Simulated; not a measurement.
# Li2P2H4O4, r2SCAN: a self-consistent calculation at fixed positions

Program: an electronic-structure code (development build), plane waves with its own PAW datasets. The cell is a slab in vacuum. It was generated, and needn't be a real material.

## Input

Lengths are in Å, energies in eV and positions fractional. Keys for the starting density, mixing and convergence are left out.

```yaml
crystal:
  lattice:
    - [5.484577, 0.0, 0.0]
    - [-0.067124, -6.616125, 0.0]
    - [0.0, 0.0, 20.38988499]
  atoms:
    - { symbol: Li, position: [0.97198, 0.097357, 0.50213628] }
    - { symbol: Li, position: [0.488939, 0.105104, 0.50236615] }
    - { symbol: P, position: [0.73834, 0.75671, 0.41687337] }
    - { symbol: P, position: [0.720564, 0.44886, 0.58312663] }
    - { symbol: H, position: [0.568446, 0.613628, 0.43866127] }
    - { symbol: H, position: [0.526232, 0.585768, 0.57325428] }
    - { symbol: H, position: [0.911433, 0.584169, 0.5669453] }
    - { symbol: H, position: [0.925361, 0.627159, 0.43294241] }
    - { symbol: O, position: [0.748772, 0.927041, 0.46473908] }
    - { symbol: O, position: [0.739589, 0.280881, 0.5405713] }
    - { symbol: O, position: [0.220673, 0.98407, 0.5661871] }
    - { symbol: O, position: [0.243566, 0.192465, 0.43681402] }
kpoints:
  mp_grid: { grid: [4, 3, 1], shift: [0.0, 0.5, 0.0] }
magnetization:
  spin_polarized: false
scf:
  occupations: { method: fermi_dirac }
  lower_state_search: "off"
hamiltonian:
  pseudopotentials: { kind: paw }
  xc: r2scan
efield:
  axis: 3
  dipole_correction: true
  amplitude: 0.073
basis:
  ecutwfc: 500
```

## Result

- Free energy: -4258.4832 eV per cell, -354.8736 eV per atom (its zero depends on the PAW datasets)
- Energy extrapolated to zero smearing: -4258.2041 eV per cell
- Valence electrons: 44
- k-points at the start of the run: 7
- Spin: not polarised

Electrons near each atom are the smooth valence density's integral over a sphere (radii in Å: Li 1.40, P 1.39, H 0.66, O 0.95). The spheres may overlap, only waves up to 11 Å⁻¹ are summed, and the values aren't ionic charges.

| Atom | Electrons |
|---|---|
| Li 1 | 3.61 |
| Li 2 | 3.30 |
| P 3 | 6.32 |
| P 4 | 6.70 |
| H 5 | 0.77 |
| H 6 | 0.74 |
| H 7 | 0.75 |
| H 8 | 0.78 |
| O 9 | 5.91 |
| O 10 | 6.00 |
| O 11 | 5.30 |
| O 12 | 5.31 |

Long-wave Fourier components of the smooth valence density, as its integral over the cell times exp(-iG·r), in electrons:

| h k l | d, Å | Re | Im |
|---|---|---|---|
| 0 0 1 | 20.390 | -40.5 | 0.41 |
| 0 0 2 | 10.195 | 31.2 | -0.69 |
| 0 0 3 | 6.797 | -18.8 | 0.75 |
| 0 1 0 | 6.616 | 9.71 | -6.15 |
| 0 1 1 | 6.293 | -7.41 | 4.39 |
| 0 1 -1 | 6.293 | -11.8 | 7.94 |
| 0 1 2 | 5.550 | 5.52 | -3.11 |
| 0 1 -2 | 5.550 | 13.0 | -9.12 |
| 1 0 0 | 5.484 | -0.16 | 8.41 |
| 1 0 1 | 5.296 | 0.08 | -7.87 |
| 1 0 -1 | 5.296 | 0.14 | -7.82 |
| 0 0 4 | 5.098 | 6.72 | -0.58 |
| 1 0 2 | 4.830 | 0.09 | 6.47 |
| 1 0 -2 | 4.830 | -0.09 | 6.45 |

This state isn't known to be the ground state.
